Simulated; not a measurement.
# Ba2WNiO6, PBE +U: a self-consistent calculation at fixed positions

Program: an electronic-structure code (development build), plane waves with its own PAW datasets. The cell is strained, with displaced atoms. It was generated, and needn't be a real material.

## Input

Lengths are in Å, energies in eV and positions fractional. Keys for the starting density, mixing and convergence are left out.

```yaml
crystal:
  lattice:
    - [0.198881, 3.878486, 3.87539]
    - [3.925736, 0.146938, 3.927333]
    - [4.065132, 4.069825, 0.007542]
  atoms:
    - { symbol: Ba, position: [0.249541, 0.253336, 0.243585] }
    - { symbol: Ba, position: [0.749148, 0.746347, 0.747655] }
    - { symbol: W, position: [0.999055, 0.982488, 0.014763] }
    - { symbol: Ni, position: [0.499609, 0.507847, 0.490208] }
    - { symbol: O, position: [0.751546, 0.253194, 0.251339] }
    - { symbol: O, position: [0.23834, 0.752268, 0.260581] }
    - { symbol: O, position: [0.261185, 0.75828, 0.748031] }
    - { symbol: O, position: [0.76453, 0.236461, 0.744308] }
    - { symbol: O, position: [0.238123, 0.255553, 0.748363] }
    - { symbol: O, position: [0.739045, 0.769908, 0.236962] }
kpoints:
  mp_grid: { grid: [4, 4, 4], shift: [0.0, 0.5, 0.0] }
magnetization:
  spin_polarized: true
  magnetic_field: -117.17
scf:
  occupations: { method: fermi_dirac }
hamiltonian:
  pseudopotentials: { kind: paw }
  xc: pbe
  hubbard:
    projectors: all-electron-ortho-atomic
    sites:
      - { species: Ni, l: d, u_eff: 4.86 }
      - { species: W, l: d, u_eff: 3.18 }
basis:
  ecutwfc: 420
```

## Result

- Free energy: -31529.6714 eV per cell, -3152.9671 eV per atom (its zero depends on the PAW datasets)
- Energy extrapolated to zero smearing: -31529.6714 eV per cell
- Valence electrons: 88
- k-points at the start of the run: 32
- Spin: collinear
- Total spin moment of the cell: about -2.0 μB

Electrons near each atom are the smooth valence density's integral over a sphere (radii in Å: Ba 1.40, W 1.40, Ni 1.38, O 0.95). The spheres may overlap, only waves up to 11 Å⁻¹ are summed, and the values aren't ionic charges. The spin moments are the program's own, from other spheres that don't overlap.

| Atom | Electrons | Spin moment, μB |
|---|---|---|
| Ba 1 | 7.52 | 0.00 |
| Ba 2 | 7.51 | 0.00 |
| W 3 | 13.49 | -0.03 |
| Ni 4 | 18.29 | -1.64 |
| O 5 | 5.78 | -0.04 |
| O 6 | 5.82 | -0.04 |
| O 7 | 5.79 | -0.04 |
| O 8 | 5.76 | -0.04 |
| O 9 | 5.76 | -0.04 |
| O 10 | 5.85 | -0.04 |

Long-wave Fourier components of the smooth valence density, as its integral over the cell times exp(-iG·r), in electrons:

| h k l | d, Å | Re | Im |
|---|---|---|---|
| 1 1 1 | 4.634 | -5.06 | -0.06 |
| 0 0 1 | 4.622 | -5.65 | -1.76 |
| 0 1 0 | 4.407 | -4.74 | 1.69 |
| 1 0 0 | 4.329 | -5.08 | 0.03 |
| 1 1 0 | 3.897 | 23.7 | -0.12 |
| 1 0 1 | 3.889 | 23.7 | 0.90 |
| 0 1 1 | 3.885 | 23.8 | 0.26 |
| 1 1 2 | 2.876 | 17.5 | 2.33 |
| 1 2 1 | 2.773 | 16.8 | 2.32 |
| 0 1 -1 | 2.770 | 16.6 | 0.04 |
| 2 1 1 | 2.736 | 16.5 | -1.29 |
| 1 0 -1 | 2.729 | 16.3 | -0.07 |
| 1 -1 0 | 2.637 | 15.6 | 1.67 |
| 1 2 2 | 2.409 | -7.74 | -0.07 |

This state isn't known to be the ground state.
